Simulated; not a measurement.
# Na2H2I2, a composed functional: a self-consistent calculation at fixed positions

Program: an electronic-structure code (development build), plane waves with its own PAW datasets. The cell is a known structure type with other elements put in, at an estimated volume. It was generated, and needn't be a real material.

## Input

Lengths are in Å, energies in eV and positions fractional. Keys for the starting density, mixing and convergence are left out.

```yaml
crystal:
  lattice:
    - [4.126291, 0.0, 0.0]
    - [0.0, 4.126291, 0.0]
    - [0.0, 0.0, 7.97693]
  atoms:
    - { symbol: Na, position: [0.0, 0.5, 0.2] }
    - { symbol: Na, position: [0.5, 0.0, 0.8] }
    - { symbol: H, position: [0.0, 0.0, 0.0] }
    - { symbol: H, position: [0.5, 0.5, 0.0] }
    - { symbol: I, position: [0.0, 0.5, 0.7] }
    - { symbol: I, position: [0.5, 0.0, 0.3] }
kpoints:
  mp_grid: { grid: [3, 3, 1], shift: [0, 0, 0] }
magnetization:
  spin_polarized: false
scf:
  occupations: { method: methfessel_paxton, width: 0.0643 }
hamiltonian:
  pseudopotentials: { kind: paw }
  xc:
    exchange: hjs_pbesol
    correlation: pbesol
    exx: { coeff: 0.272, omega: 0.247 }
basis:
  ecutwfc: 420
```

## Result

The hybrid ran on the mesh above. Its free energy and density were then corrected to a 4×4×3 mesh, by adding the change that a PBEsol run showed between the two meshes.

- Free energy: -17911.7978 eV per cell, -2985.2996 eV per atom (its zero depends on the PAW datasets)
- Valence electrons: 54
- k-points at the start of the run: 3
- Spin: not polarised

Electrons near each atom are the smooth valence density's integral over a sphere (radii in Å: Na 1.40, H 0.66, I 1.40). The spheres may overlap, only waves up to 11 Å⁻¹ are summed, and the values aren't ionic charges.

| Atom | Electrons |
|---|---|
| Na 1 | 8.27 |
| Na 2 | 8.27 |
| H 3 | 0.48 |
| H 4 | 0.48 |
| I 5 | 15.07 |
| I 6 | 15.07 |

Long-wave Fourier components of the smooth valence density, as its integral over the cell times exp(-iG·r), in electrons:

| h k l | d, Å | Re | Im |
|---|---|---|---|
| 0 0 1 | 7.977 | -2.54 | 0.00 |
| 0 0 2 | 3.989 | -30.4 | 0.00 |
| 0 1 1 | 3.665 | 0.00 | -8.84 |
| 0 1 -1 | 3.665 | 0.00 | 8.84 |
| 1 0 1 | 3.665 | 0.00 | 8.84 |
| 1 0 -1 | 3.665 | 0.00 | -8.84 |
| 1 1 0 | 2.918 | -31.5 | 0.00 |
| 1 -1 0 | 2.918 | -31.5 | 0.00 |
| 0 1 2 | 2.868 | 0.00 | 19.1 |
| 0 1 -2 | 2.868 | 0.00 | -19.1 |
| 1 0 2 | 2.868 | 0.00 | -19.1 |
| 1 0 -2 | 2.868 | 0.00 | 19.1 |
| 1 1 1 | 2.740 | 2.88 | 0.00 |
| 1 1 -1 | 2.740 | 2.88 | 0.00 |

This state isn't known to be the ground state.
